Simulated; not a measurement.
# P4Cu2Y, PBE: a self-consistent calculation at fixed positions

Program: an electronic-structure code (development build), plane waves with its own PAW datasets. The cell is a crystal's, with a point defect. It was generated, and needn't be a real material.

## Input

Lengths are in Å, energies in eV and positions fractional. Keys for the starting density, mixing and convergence are left out.

```yaml
crystal:
  lattice:
    - [2.7293, 2.640921, -0.032834]
    - [2.704687, -2.616571, 0.023641]
    - [0.016845, 0.102383, -9.873507]
  atoms:
    - { symbol: P, position: [0.254123, 0.212978, 0.995005] }
    - { symbol: P, position: [0.72047, 0.726367, 0.98744] }
    - { symbol: Cu, position: [0.251861, 0.244668, 0.482658] }
    - { symbol: Cu, position: [0.773165, 0.688309, 0.487912] }
    - { symbol: "Y", position: [0.752649, 0.226853, 0.232416] }
    - { symbol: P, position: [0.307663, 0.714911, 0.368509] }
    - { symbol: P, position: [0.751715, 0.242184, 0.649115] }
kpoints:
  mp_grid: { grid: [5, 5, 2], shift: [0.0, 0.5, 0.5] }
magnetization:
  spin_polarized: false
scf:
  occupations: { method: fermi_dirac }
  lower_state_search: "off"
hamiltonian:
  pseudopotentials: { kind: paw }
  xc: pbe
basis:
  ecutwfc: 420
```

## Result

- Free energy: -20122.5379 eV per cell, -2874.6483 eV per atom (its zero depends on the PAW datasets)
- Energy extrapolated to zero smearing: -20122.4658 eV per cell
- Valence electrons: 69
- k-points at the start of the run: 25
- Spin: not polarised

Electrons near each atom are the smooth valence density's integral over a sphere (radii in Å: P 1.39, Cu 1.40, Y 1.40). The spheres may overlap, only waves up to 11 Å⁻¹ are summed, and the values aren't ionic charges.

| Atom | Electrons |
|---|---|
| P 1 | 4.21 |
| P 2 | 4.18 |
| Cu 3 | 19.04 |
| Cu 4 | 19.03 |
| Y 5 | 8.89 |
| P 6 | 5.13 |
| P 7 | 4.17 |

Long-wave Fourier components of the smooth valence density, as its integral over the cell times exp(-iG·r), in electrons:

| h k l | d, Å | Re | Im |
|---|---|---|---|
| 0 0 1 | 9.872 | -32.3 | -12.5 |
| 0 0 2 | 4.936 | 31.0 | 5.44 |
| 1 0 0 | 3.795 | 0.71 | 6.40 |
| 0 1 0 | 3.761 | -4.79 | -7.54 |
| 1 0 1 | 3.563 | 0.03 | 1.30 |
| 0 1 -1 | 3.530 | 9.15 | 0.26 |
| 1 0 -1 | 3.522 | -3.97 | 0.47 |
| 0 1 1 | 3.500 | 2.72 | 0.24 |
| 0 0 3 | 3.291 | -23.3 | -2.91 |
| 1 0 2 | 3.034 | 6.89 | -5.97 |
| 0 1 -2 | 3.010 | -2.01 | 5.87 |
| 1 0 -2 | 2.984 | -3.58 | -4.93 |
| 0 1 2 | 2.973 | -8.96 | 3.00 |
| 1 1 0 | 2.717 | -22.6 | -3.93 |

This state isn't known to be the ground state.
